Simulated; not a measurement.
# Ru4Hf4, PBE: a self-consistent calculation at fixed positions

Program: an electronic-structure code (development build), plane waves with its own PAW datasets. The cell is strained, with displaced atoms. It was generated, and needn't be a real material.

## Input

Lengths are in Å, energies in eV and positions fractional. Keys for the starting density, mixing and convergence are left out.

```yaml
crystal:
  lattice:
    - [3.235052, 0.056704, -3.153683]
    - [0.070736, 6.618681, -0.042673]
    - [3.309157, 0.014032, 3.227788]
  atoms:
    - { symbol: Ru, position: [0.025291, 0.282038, 0.520299] }
    - { symbol: Ru, position: [0.024952, 0.756293, 0.495653] }
    - { symbol: Ru, position: [0.48631, 0.252854, 0.013696] }
    - { symbol: Ru, position: [0.496319, 0.748955, 0.015008] }
    - { symbol: Hf, position: [0.004225, 0.001274, 0.056862] }
    - { symbol: Hf, position: [0.026542, 0.539967, 0.025621] }
    - { symbol: Hf, position: [0.47676, 0.986749, 0.478068] }
    - { symbol: Hf, position: [0.477642, 0.473795, 0.48752] }
kpoints:
  mp_grid: { grid: [4, 3, 4], shift: [0.0, 0.0, 0.5] }
magnetization:
  spin_polarized: false
scf:
  occupations: { method: fermi_dirac }
  lower_state_search: "off"
hamiltonian:
  pseudopotentials: { kind: paw }
  xc: pbe
basis:
  ecutwfc: 420
```

## Result

- Free energy: -86404.2532 eV per cell, -10800.5317 eV per atom (its zero depends on the PAW datasets)
- Energy extrapolated to zero smearing: -86404.2057 eV per cell
- Valence electrons: 168
- k-points at the start of the run: 24
- Spin: not polarised

Electrons near each atom are the smooth valence density's integral over a sphere (radii in Å: Ru 1.40, Hf 1.40). The spheres may overlap, only waves up to 11 Å⁻¹ are summed, and the values aren't ionic charges.

| Atom | Electrons |
|---|---|
| Ru 1 | 15.32 |
| Ru 2 | 15.41 |
| Ru 3 | 15.24 |
| Ru 4 | 15.36 |
| Hf 5 | 24.17 |
| Hf 6 | 24.26 |
| Hf 7 | 24.19 |
| Hf 8 | 24.32 |

Long-wave Fourier components of the smooth valence density, as its integral over the cell times exp(-iG·r), in electrons:

| h k l | d, Å | Re | Im |
|---|---|---|---|
| 0 1 0 | 6.617 | -1.69 | 4.03 |
| 0 0 1 | 4.621 | -1.37 | -16.7 |
| 1 0 0 | 4.515 | -0.13 | -15.7 |
| 0 1 1 | 3.799 | 3.70 | 0.69 |
| 0 1 -1 | 3.779 | -1.47 | 11.3 |
| 1 1 0 | 3.773 | -0.97 | 9.33 |
| 1 -1 0 | 3.688 | -0.73 | -3.59 |
| 0 2 0 | 3.308 | 29.1 | 5.12 |
| 1 0 1 | 3.271 | 28.7 | 1.42 |
| 1 0 -1 | 3.190 | 30.9 | 6.32 |
| 1 1 1 | 2.958 | 4.04 | 1.60 |
| 1 -1 1 | 2.907 | -0.60 | -2.49 |
| 1 1 -1 | 2.889 | -0.20 | 7.36 |
| 1 -1 -1 | 2.858 | 3.18 | 2.11 |

This state isn't known to be the ground state.
